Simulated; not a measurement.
# Y3S3CeSe, PBE: a self-consistent calculation at fixed positions

Program: an electronic-structure code (development build), plane waves with its own PAW datasets. The cell is a stack of two films. It was generated, and needn't be a real material.

## Input

Lengths are in Å, energies in eV and positions fractional. Keys for the starting density, mixing and convergence are left out.

```yaml
crystal:
  lattice:
    - [4.177928, 0.018109, -0.054286]
    - [2.073281, -3.496843, 0.050907]
    - [-0.173972, -0.288823, 13.207656]
  atoms:
    - { symbol: "Y", position: [0.907749, 0.870397, 0.167452] }
    - { symbol: "Y", position: [0.232899, 0.201355, 0.392751] }
    - { symbol: "Y", position: [0.586344, 0.504304, 0.616994] }
    - { symbol: S, position: [0.22107, 0.192236, 0.052305] }
    - { symbol: S, position: [0.571885, 0.514178, 0.277626] }
    - { symbol: S, position: [0.897734, 0.873483, 0.508724] }
    - { symbol: Ce, position: [0.996784, 0.830364, 0.897147] }
    - { symbol: Se, position: [0.342847, 0.147593, 0.761057] }
kpoints:
  mp_grid: { grid: [5, 5, 2], shift: [0.0, 0.5, 0.0] }
magnetization:
  spin_polarized: false
scf:
  occupations: { method: fermi_dirac }
  lower_state_search: "off"
hamiltonian:
  pseudopotentials: { kind: paw }
  xc: pbe
basis:
  ecutwfc: 420
```

## Result

- Free energy: -26311.6549 eV per cell, -3288.9569 eV per atom (its zero depends on the PAW datasets)
- Energy extrapolated to zero smearing: -26311.4620 eV per cell
- Valence electrons: 79
- k-points at the start of the run: 26
- Spin: not polarised

Electrons near each atom are the smooth valence density's integral over a sphere (radii in Å: Y 1.40, S 1.32, Ce 1.40, Se 1.40). The spheres may overlap, only waves up to 11 Å⁻¹ are summed, and the values aren't ionic charges.

| Atom | Electrons |
|---|---|
| Y 1 | 8.91 |
| Y 2 | 8.91 |
| Y 3 | 8.87 |
| S 4 | 5.38 |
| S 5 | 5.47 |
| S 6 | 5.47 |
| Ce 7 | 9.35 |
| Se 8 | 15.15 |

Long-wave Fourier components of the smooth valence density, as its integral over the cell times exp(-iG·r), in electrons:

| h k l | d, Å | Re | Im |
|---|---|---|---|
| 0 0 1 | 13.195 | -1.91 | 6.60 |
| 0 0 2 | 6.597 | -9.25 | 1.30 |
| 0 0 3 | 4.398 | -4.94 | -5.84 |
| 1 0 0 | 3.600 | 0.17 | -9.42 |
| 1 1 0 | 3.575 | -8.20 | 4.64 |
| 1 0 -1 | 3.514 | 1.46 | 6.79 |
| 0 1 0 | 3.503 | 10.1 | -6.21 |
| 1 1 1 | 3.451 | -0.02 | 0.53 |
| 1 1 -1 | 3.450 | -2.34 | 12.7 |
| 1 0 1 | 3.434 | 15.4 | -10.4 |
| 0 1 1 | 3.424 | 12.9 | 7.46 |
| 0 1 -1 | 3.350 | 1.18 | 1.65 |
| 0 0 4 | 3.299 | -0.96 | 0.33 |
| 1 0 -2 | 3.222 | 0.01 | 1.25 |

This state isn't known to be the ground state.
